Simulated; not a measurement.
# Fe2B2Tm, PBE: a self-consistent calculation at fixed positions

Program: an electronic-structure code (development build), plane waves with its own PAW datasets. The cell matches entry 1510692 of the Crystallography Open Database, at 1.040 times its volume per atom.

## Input

Lengths are in Å, energies in eV and positions fractional. Keys for the starting density, mixing and convergence are left out.

```yaml
crystal:
  lattice:
    - [0.0, 3.553484, 0.0]
    - [3.553484, 0.0, 0.0]
    - [1.776742, 1.776742, -4.732913]
  atoms:
    - { symbol: Fe, position: [0.75, 0.25, 0.5] }
    - { symbol: Fe, position: [0.25, 0.75, 0.5] }
    - { symbol: B, position: [0.375, 0.375, 0.25] }
    - { symbol: B, position: [0.625, 0.625, 0.75] }
    - { symbol: Tm, position: [0.0, 0.0, 0.0] }
kpoints:
  mp_grid: { grid: [5, 5, 4], shift: [0.5, 0.5, 0.0] }
magnetization:
  spin_polarized: false
scf:
  occupations: { method: fermi_dirac }
  lower_state_search: "off"
hamiltonian:
  pseudopotentials: { kind: paw }
  xc: pbe
basis:
  ecutwfc: 420
```

## Result

- Free energy: -22185.5963 eV per cell, -4437.1193 eV per atom (its zero depends on the PAW datasets)
- Energy extrapolated to zero smearing: -22185.3405 eV per cell
- Valence electrons: 61
- k-points at the start of the run: 33
- Spin: not polarised

Electrons near each atom are the smooth valence density's integral over a sphere (radii in Å: Fe 1.40, B 1.15, Tm 1.40). The spheres may overlap, only waves up to 11 Å⁻¹ are summed, and the values aren't ionic charges.

| Atom | Electrons |
|---|---|
| Fe 1 | 16.23 |
| Fe 2 | 16.23 |
| B 3 | 2.87 |
| B 4 | 2.87 |
| Tm 5 | 20.99 |

Long-wave Fourier components of the smooth valence density, as its integral over the cell times exp(-iG·r), in electrons:

| h k l | d, Å | Re | Im |
|---|---|---|---|
| 0 0 1 | 4.733 | -8.43 | 0.00 |
| 0 1 0 | 3.327 | 14.4 | 0.00 |
| 0 1 1 | 3.327 | 14.4 | 0.00 |
| 1 0 0 | 3.327 | 14.4 | 0.00 |
| 1 0 1 | 3.327 | 14.4 | 0.00 |
| 1 1 1 | 2.513 | -4.38 | 0.00 |
| 1 -1 0 | 2.513 | -4.38 | 0.00 |
| 0 0 2 | 2.366 | 31.0 | 0.00 |
| 0 1 2 | 2.359 | 14.6 | 0.00 |
| 0 1 -1 | 2.359 | 14.6 | 0.00 |
| 1 0 2 | 2.359 | 14.6 | 0.00 |
| 1 0 -1 | 2.359 | 14.6 | 0.00 |
| 1 1 0 | 2.219 | 31.1 | 0.00 |
| 1 1 2 | 2.219 | 31.1 | 0.00 |

This state isn't known to be the ground state.
